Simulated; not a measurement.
# Pd4Ga4Se8Mn4, r2SCAN +U: a self-consistent calculation at fixed positions

Program: an electronic-structure code (development build), plane waves with its own PAW datasets. The cell is disordered. It was generated, and needn't be a real material.

## Input

Lengths are in Å, energies in eV and positions fractional. Keys for the starting density, mixing and convergence are left out.

```yaml
crystal:
  lattice:
    - [6.380807, -0.237673, -5.08704]
    - [1.157315, 7.150101, 1.09027]
    - [1.959365, 0.374873, 7.437768]
  atoms:
    - { symbol: Pd, position: [0.930524, 0.97559, 0.572935] }
    - { symbol: Pd, position: [0.037786, 0.348857, 0.567202] }
    - { symbol: Pd, position: [0.825908, 0.147439, 0.107751] }
    - { symbol: Pd, position: [0.10901, 0.63307, 0.90675] }
    - { symbol: Ga, position: [0.615049, 0.183793, 0.441295] }
    - { symbol: Ga, position: [0.699697, 0.696468, 0.5317] }
    - { symbol: Ga, position: [0.555605, 0.001505, 0.159155] }
    - { symbol: Ga, position: [0.803317, 0.469537, 0.187877] }
    - { symbol: Se, position: [0.277621, 0.962607, 0.826105] }
    - { symbol: Se, position: [0.449657, 0.473171, 0.169161] }
    - { symbol: Se, position: [0.543016, 0.273883, 0.721278] }
    - { symbol: Se, position: [0.264552, 0.431101, 0.38921] }
    - { symbol: Se, position: [0.284241, 0.610523, 0.670235] }
    - { symbol: Se, position: [0.867691, 0.378132, 0.798885] }
    - { symbol: Se, position: [0.328662, 0.285059, 0.911362] }
    - { symbol: Se, position: [0.566649, 0.740632, 0.974222] }
    - { symbol: Mn, position: [0.967875, 0.747621, 0.344085] }
    - { symbol: Mn, position: [0.020531, 0.982753, 0.965412] }
    - { symbol: Mn, position: [0.341842, 0.774487, 0.253897] }
    - { symbol: Mn, position: [0.446763, 0.920655, 0.589387] }
kpoints:
  mp_grid: { grid: [3, 3, 3], shift: [0.5, 0.5, 0.5] }
magnetization:
  spin_polarized: false
scf:
  occupations: { method: fermi_dirac, width: 0.0764 }
  lower_state_search: "off"
hamiltonian:
  pseudopotentials: { kind: paw }
  xc: r2scan
  hubbard:
    projectors: all-electron-ortho-atomic
    sites: [{ species: Mn, l: d, u: 2.77, j: 0.73 }]
basis:
  ecutwfc: 500
```

## Result

- Free energy: -102523.2718 eV per cell, -5126.1636 eV per atom (its zero depends on the PAW datasets)
- Energy extrapolated to zero smearing: -102523.1776 eV per cell
- Valence electrons: 312
- k-points at the start of the run: 14
- Spin: not polarised

Electrons near each atom are the smooth valence density's integral over a sphere (radii in Å: Pd 1.40, Ga 1.40, Se 1.40, Mn 1.40). The spheres may overlap, only waves up to 11 Å⁻¹ are summed, and the values aren't ionic charges.

| Atom | Electrons |
|---|---|
| Pd 1 | 17.19 |
| Pd 2 | 17.20 |
| Pd 3 | 17.21 |
| Pd 4 | 17.12 |
| Ga 5 | 11.92 |
| Ga 6 | 11.74 |
| Ga 7 | 12.02 |
| Ga 8 | 11.90 |
| Se 9 | 15.12 |
| Se 10 | 15.17 |
| Se 11 | 14.97 |
| Se 12 | 14.96 |
| Se 13 | 15.04 |
| Se 14 | 14.97 |
| Se 15 | 15.14 |
| Se 16 | 15.13 |
| Mn 17 | 13.95 |
| Mn 18 | 13.96 |
| Mn 19 | 14.12 |
| Mn 20 | 14.04 |

Eigenvalues of the Hubbard occupation matrices (for one spin):

- Mn 17 3d: 0.07 0.09 0.89 0.91 0.94
- Mn 18 3d: 0.04 0.09 0.88 0.93 0.95
- Mn 19 3d: 0.11 0.14 0.81 0.89 0.94
- Mn 20 3d: 0.09 0.14 0.82 0.91 0.95

Long-wave Fourier components of the smooth valence density, as its integral over the cell times exp(-iG·r), in electrons:

| h k l | d, Å | Re | Im |
|---|---|---|---|
| 1 0 0 | 7.423 | -7.61 | -13.5 |
| 0 1 0 | 7.084 | -7.19 | 1.60 |
| 0 0 1 | 6.812 | 2.96 | 17.0 |
| 1 0 -1 | 6.560 | -30.8 | -17.9 |
| 0 1 1 | 5.685 | 19.3 | 4.69 |
| 1 1 0 | 5.425 | 19.3 | 16.6 |
| 1 -1 -1 | 5.218 | -10.9 | -3.91 |
| 1 -1 0 | 4.869 | -24.4 | 18.1 |
| 1 1 -1 | 4.490 | 5.38 | -7.82 |
| 0 1 -1 | 4.385 | -7.25 | -7.58 |
| 1 0 1 | 4.220 | 16.8 | 8.02 |
| 2 0 -1 | 4.042 | -15.3 | -1.51 |
| 1 1 1 | 4.034 | 33.6 | -23.5 |
| 1 0 -2 | 3.742 | -16.7 | -6.11 |

This state isn't known to be the ground state.
